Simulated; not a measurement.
# O6BaMoCo, r2SCAN: a self-consistent calculation at fixed positions

Program: an electronic-structure code (development build), plane waves with its own PAW datasets. The cell is a crystal's, with a point defect. It was generated, and needn't be a real material.

## Input

Lengths are in Å, energies in eV and positions fractional. Keys for the starting density, mixing and convergence are left out.

```yaml
crystal:
  lattice:
    - [-0.150211, 4.297649, 4.165742]
    - [4.187604, -0.009275, 4.024806]
    - [4.145763, 4.114873, 0.032566]
  atoms:
    - { symbol: O, position: [0.743303, 0.296987, 0.230989] }
    - { symbol: O, position: [0.259197, 0.695059, 0.317767] }
    - { symbol: O, position: [0.30096, 0.721871, 0.736166] }
    - { symbol: O, position: [0.728987, 0.259811, 0.739396] }
    - { symbol: O, position: [0.269125, 0.260411, 0.737172] }
    - { symbol: O, position: [0.742371, 0.732445, 0.27962] }
    - { symbol: Ba, position: [0.221353, 0.273014, 0.268668] }
    - { symbol: Mo, position: [0.484998, 0.522793, 0.491091] }
    - { symbol: Co, position: [0.020174, 0.980975, 0.978814] }
kpoints:
  mp_grid: { grid: [4, 4, 4], shift: [0.0, 0.0, 0.0] }
magnetization:
  spin_polarized: false
scf:
  occupations: { method: fermi_dirac }
  lower_state_search: "off"
hamiltonian:
  pseudopotentials: { kind: paw }
  xc: r2scan
basis:
  ecutwfc: 500
```

## Result

- Free energy: -19471.9435 eV per cell, -2163.5493 eV per atom (its zero depends on the PAW datasets)
- Energy extrapolated to zero smearing: -19471.8119 eV per cell
- Valence electrons: 77
- k-points at the start of the run: 36
- Spin: not polarised

Electrons near each atom are the smooth valence density's integral over a sphere (radii in Å: O 0.95, Ba 1.40, Mo 1.40, Co 1.39). The spheres may overlap, only waves up to 11 Å⁻¹ are summed, and the values aren't ionic charges.

| Atom | Electrons |
|---|---|
| O 1 | 5.49 |
| O 2 | 5.79 |
| O 3 | 5.66 |
| O 4 | 5.50 |
| O 5 | 5.61 |
| O 6 | 5.61 |
| Ba 7 | 7.32 |
| Mo 8 | 13.79 |
| Co 9 | 15.88 |

Long-wave Fourier components of the smooth valence density, as its integral over the cell times exp(-iG·r), in electrons:

| h k l | d, Å | Re | Im |
|---|---|---|---|
| 1 0 0 | 5.003 | 1.26 | -8.76 |
| 0 1 0 | 4.780 | -2.35 | -3.04 |
| 1 1 1 | 4.774 | 2.27 | 7.90 |
| 0 0 1 | 4.722 | -0.46 | -3.99 |
| 0 1 1 | 4.237 | 28.6 | 2.95 |
| 1 0 1 | 4.205 | 29.1 | 1.32 |
| 1 1 0 | 4.075 | 28.0 | -0.83 |
| 1 -1 0 | 3.054 | 15.0 | 0.98 |
| 2 1 1 | 2.988 | 14.1 | -0.30 |
| 1 0 -1 | 2.974 | 13.8 | 1.96 |
| 1 1 2 | 2.920 | 14.1 | 3.36 |
| 1 2 1 | 2.902 | 13.7 | 4.16 |
| 0 1 -1 | 2.868 | 14.6 | -6.17 |
| 1 -1 -1 | 2.605 | 4.99 | -3.76 |

This state isn't known to be the ground state.
